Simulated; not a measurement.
# Li5O6Re, a composed functional: a self-consistent calculation at fixed positions

Program: an electronic-structure code (development build), plane waves with its own PAW datasets. The cell is strained, with displaced atoms. It was generated, and needn't be a real material.

## Input

Lengths are in Å, energies in eV and positions fractional. Keys for the starting density, mixing and convergence are left out.

```yaml
crystal:
  lattice:
    - [2.498412, 4.294386, 0.027021]
    - [2.683671, -4.401913, 0.003197]
    - [1.750964, -0.049791, -4.570636]
  atoms:
    - { symbol: Li, position: [0.662367, 0.307876, 0.994857] }
    - { symbol: Li, position: [0.338376, 0.670618, 0.012866] }
    - { symbol: Li, position: [0.810492, 0.178635, 0.516945] }
    - { symbol: Li, position: [0.194622, 0.845847, 0.506196] }
    - { symbol: O, position: [0.620574, 0.913972, 0.236718] }
    - { symbol: O, position: [0.050703, 0.342378, 0.792293] }
    - { symbol: O, position: [0.398199, 0.083318, 0.747417] }
    - { symbol: O, position: [0.914613, 0.621091, 0.230989] }
    - { symbol: O, position: [0.776255, 0.769574, 0.755554] }
    - { symbol: O, position: [0.202715, 0.205852, 0.243394] }
    - { symbol: Li, position: [0.485136, 0.509833, 0.497112] }
    - { symbol: Re, position: [0.966456, 0.987796, 0.009168] }
kpoints:
  mp_grid: { grid: [4, 4, 4], shift: [0.0, 0.0, 0.5] }
magnetization:
  spin_polarized: false
scf:
  occupations: { method: fermi_dirac, width: 0.0276 }
  lower_state_search: "off"
hamiltonian:
  pseudopotentials: { kind: paw }
  xc: { exchange: pbe, correlation: lda }
basis:
  ecutwfc: 420
```

## Result

- Free energy: -15451.8985 eV per cell, -1287.6582 eV per atom (its zero depends on the PAW datasets)
- Energy extrapolated to zero smearing: -15451.8985 eV per cell
- Valence electrons: 66
- k-points at the start of the run: 32
- Spin: not polarised

Electrons near each atom are the smooth valence density's integral over a sphere (radii in Å: Li 1.40, O 0.95, Re 1.40). The spheres may overlap, only waves up to 11 Å⁻¹ are summed, and the values aren't ionic charges.

| Atom | Electrons |
|---|---|
| Li 1 | 3.60 |
| Li 2 | 3.43 |
| Li 3 | 3.61 |
| Li 4 | 3.55 |
| O 5 | 5.97 |
| O 6 | 5.93 |
| O 7 | 5.77 |
| O 8 | 5.81 |
| O 9 | 5.77 |
| O 10 | 5.78 |
| Li 11 | 3.50 |
| Re 12 | 15.56 |

Long-wave Fourier components of the smooth valence density, as the integral over the cell of the density times exp(-iG·r), in electrons:

| h k l | d, Å | Re | Im |
|---|---|---|---|
| 0 0 1 | 4.581 | 11.4 | -0.48 |
| 1 -1 0 | 4.345 | 11.7 | 1.69 |
| 0 1 0 | 4.302 | 13.2 | 0.03 |
| 1 0 0 | 4.168 | 11.0 | 3.57 |
| 0 1 1 | 3.788 | 10.2 | 0.27 |
| 1 0 1 | 3.680 | 9.77 | 1.21 |
| 1 -1 -1 | 3.162 | 6.00 | 3.50 |
| 1 -1 1 | 3.143 | 6.82 | 1.00 |
| 0 1 -1 | 2.735 | 2.24 | 0.01 |
| 1 0 -1 | 2.705 | 6.49 | 2.80 |
| 1 1 1 | 2.544 | 4.17 | 1.92 |
| 1 -2 0 | 2.528 | 3.14 | -0.61 |
| 2 -1 0 | 2.447 | 4.92 | 1.98 |
| 1 1 0 | 2.424 | -7.09 | -0.45 |

This state isn't known to be the ground state.
